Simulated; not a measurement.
# Cu4Si2Mg2S8, a composed functional: a self-consistent calculation at fixed positions

Program: an electronic-structure code (development build), plane waves with its own PAW datasets. The cell is a slab in vacuum. It was generated, and needn't be a real material.

## Input

Lengths are in Å, energies in eV and positions fractional. Keys for the starting density, mixing and convergence are left out.

```yaml
crystal:
  lattice:
    - [5.947959, 0.0, 0.0]
    - [0.020988, 7.379533, 0.0]
    - [0.0, 0.0, 18.891167]
  atoms:
    - { symbol: Cu, position: [0.496639, 0.253993, 0.308515] }
    - { symbol: Cu, position: [0.981668, 0.24704, 0.195568] }
    - { symbol: Cu, position: [0.491051, 0.747001, 0.303281] }
    - { symbol: Cu, position: [0.001439, 0.752483, 0.191005] }
    - { symbol: Si, position: [0.998609, 0.003045, 0.02358] }
    - { symbol: Si, position: [0.50381, 0.495265, 0.144186] }
    - { symbol: Mg, position: [0.484313, 0.998683, 0.134529] }
    - { symbol: Mg, position: [0.994427, 0.502028, 0.033899] }
    - { symbol: S, position: [0.128045, 0.221263, 0.304267] }
    - { symbol: S, position: [0.619606, 0.277351, 0.199605] }
    - { symbol: S, position: [0.120887, 0.763018, 0.311703] }
    - { symbol: S, position: [0.621298, 0.737682, 0.198378] }
    - { symbol: S, position: [0.670712, 0.994407, 0.023545] }
    - { symbol: S, position: [0.158565, 0.503131, 0.145734] }
    - { symbol: S, position: [0.105122, 0.002252, 0.131656] }
    - { symbol: S, position: [0.612194, 0.495871, 0.04071] }
kpoints:
  mp_grid: { grid: [3, 3, 1], shift: [0.0, 0.5, 0.0] }
magnetization:
  spin_polarized: false
scf:
  occupations: { method: fermi_dirac }
  lower_state_search: "off"
hamiltonian:
  pseudopotentials: { kind: paw }
  xc: { exchange: { b88: 0.55, rpbe: 0.45 }, correlation: lyp }
basis:
  ecutwfc: 420
```

## Result

- Free energy: -38920.5946 eV per cell, -2432.5372 eV per atom (its zero depends on the PAW datasets)
- Energy extrapolated to zero smearing: -38920.4706 eV per cell
- Valence electrons: 152
- k-points at the start of the run: 5
- Spin: not polarised

Electrons near each atom are the smooth valence density's integral over a sphere (radii in Å: Cu 1.40, Si 1.40, Mg 1.40, S 1.32). The spheres may overlap, only waves up to 11 Å⁻¹ are summed, and the values aren't ionic charges.

| Atom | Electrons |
|---|---|
| Cu 1 | 18.45 |
| Cu 2 | 18.89 |
| Cu 3 | 18.53 |
| Cu 4 | 18.83 |
| Si 5 | 3.71 |
| Si 6 | 4.37 |
| Mg 7 | 9.28 |
| Mg 8 | 8.94 |
| S 9 | 5.20 |
| S 10 | 5.77 |
| S 11 | 5.14 |
| S 12 | 5.69 |
| S 13 | 5.55 |
| S 14 | 5.70 |
| S 15 | 5.68 |
| S 16 | 5.52 |

Long-wave Fourier components of the smooth valence density, as its integral over the cell times exp(-iG·r), in electrons:

| h k l | d, Å | Re | Im |
|---|---|---|---|
| 0 0 1 | 18.891 | 41.0 | -117 |
| 0 0 2 | 9.446 | -54.7 | -32.3 |
| 0 1 0 | 7.380 | 0.26 | 0.29 |
| 0 1 1 | 6.874 | -1.19 | -0.97 |
| 0 1 -1 | 6.874 | -1.42 | 2.83 |
| 0 0 3 | 6.297 | -0.26 | 21.2 |
| 1 0 0 | 5.948 | 0.29 | 0.12 |
| 0 1 2 | 5.815 | -2.68 | -1.40 |
| 0 1 -2 | 5.815 | -5.44 | 1.86 |
| 1 0 1 | 5.673 | 16.8 | 11.2 |
| 1 0 -1 | 5.673 | 25.3 | 5.49 |
| 1 0 2 | 5.033 | 11.7 | -25.4 |
| 1 0 -2 | 5.033 | 0.39 | 40.6 |
| 0 1 3 | 4.790 | -6.60 | -0.90 |

This state isn't known to be the ground state.
